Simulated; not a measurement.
# YCsS2, r2SCAN: a self-consistent calculation at fixed positions

Program: an electronic-structure code (development build), plane waves with its own PAW datasets. The cell is a known structure type with other elements put in, at an estimated volume. It was generated, and needn't be a real material.

## Input

Lengths are in Å, energies in eV and positions fractional. Keys for the starting density, mixing and convergence are left out.

```yaml
crystal:
  lattice:
    - [4.049543, 0.0, 0.0]
    - [-2.024771, 3.507014, 0.0]
    - [-2.024771, 1.169005, 7.618575]
  atoms:
    - { symbol: "Y", position: [0.5, 0.5, 0.5] }
    - { symbol: Cs, position: [0.0, 0.0, 0.0] }
    - { symbol: S, position: [0.2309, 0.7691, 0.6927] }
    - { symbol: S, position: [0.7691, 0.2309, 0.3073] }
kpoints:
  mp_grid: { grid: [5, 5, 3], shift: [0.5, 0.5, 0.5] }
magnetization:
  spin_polarized: false
scf:
  occupations: { method: fermi_dirac }
  lower_state_search: "off"
hamiltonian:
  pseudopotentials: { kind: paw }
  xc: r2scan
basis:
  ecutwfc: 500
```

## Result

- Free energy: -11365.7174 eV per cell, -2841.4293 eV per atom (its zero depends on the PAW datasets)
- Energy extrapolated to zero smearing: -11365.7174 eV per cell
- Valence electrons: 32
- k-points at the start of the run: 24
- Spin: not polarised

Electrons near each atom are the smooth valence density's integral over a sphere (radii in Å: Y 1.40, Cs 1.40, S 1.32). The spheres may overlap, only waves up to 11 Å⁻¹ are summed, and the values aren't ionic charges.

| Atom | Electrons |
|---|---|
| Y 1 | 8.78 |
| Cs 2 | 6.74 |
| S 3 | 5.44 |
| S 4 | 5.44 |

Long-wave Fourier components of the smooth valence density, as the integral over the cell of the density times exp(-iG·r), in electrons:

| h k l | d, Å | Re | Im |
|---|---|---|---|
| 0 0 1 | 7.619 | -5.91 | 0.00 |
| 0 0 2 | 3.809 | 5.27 | 0.00 |
| 1 0 0 | 3.466 | -1.30 | 0.00 |
| 0 1 0 | 3.466 | -1.30 | 0.00 |
| 1 -1 -1 | 3.466 | -1.30 | 0.00 |
| 1 0 -1 | 3.353 | 3.23 | 0.00 |
| 0 1 1 | 3.353 | 3.23 | 0.00 |
| 1 -1 0 | 3.353 | 3.23 | 0.00 |
| 1 0 1 | 2.989 | 13.0 | 0.00 |
| 1 -1 -2 | 2.989 | 13.0 | 0.00 |
| 0 1 -1 | 2.989 | 13.0 | 0.00 |
| 0 1 2 | 2.783 | 0.39 | 0.00 |
| 1 0 -2 | 2.783 | 0.39 | 0.00 |
| 1 -1 1 | 2.783 | 0.38 | 0.00 |

This state isn't known to be the ground state.
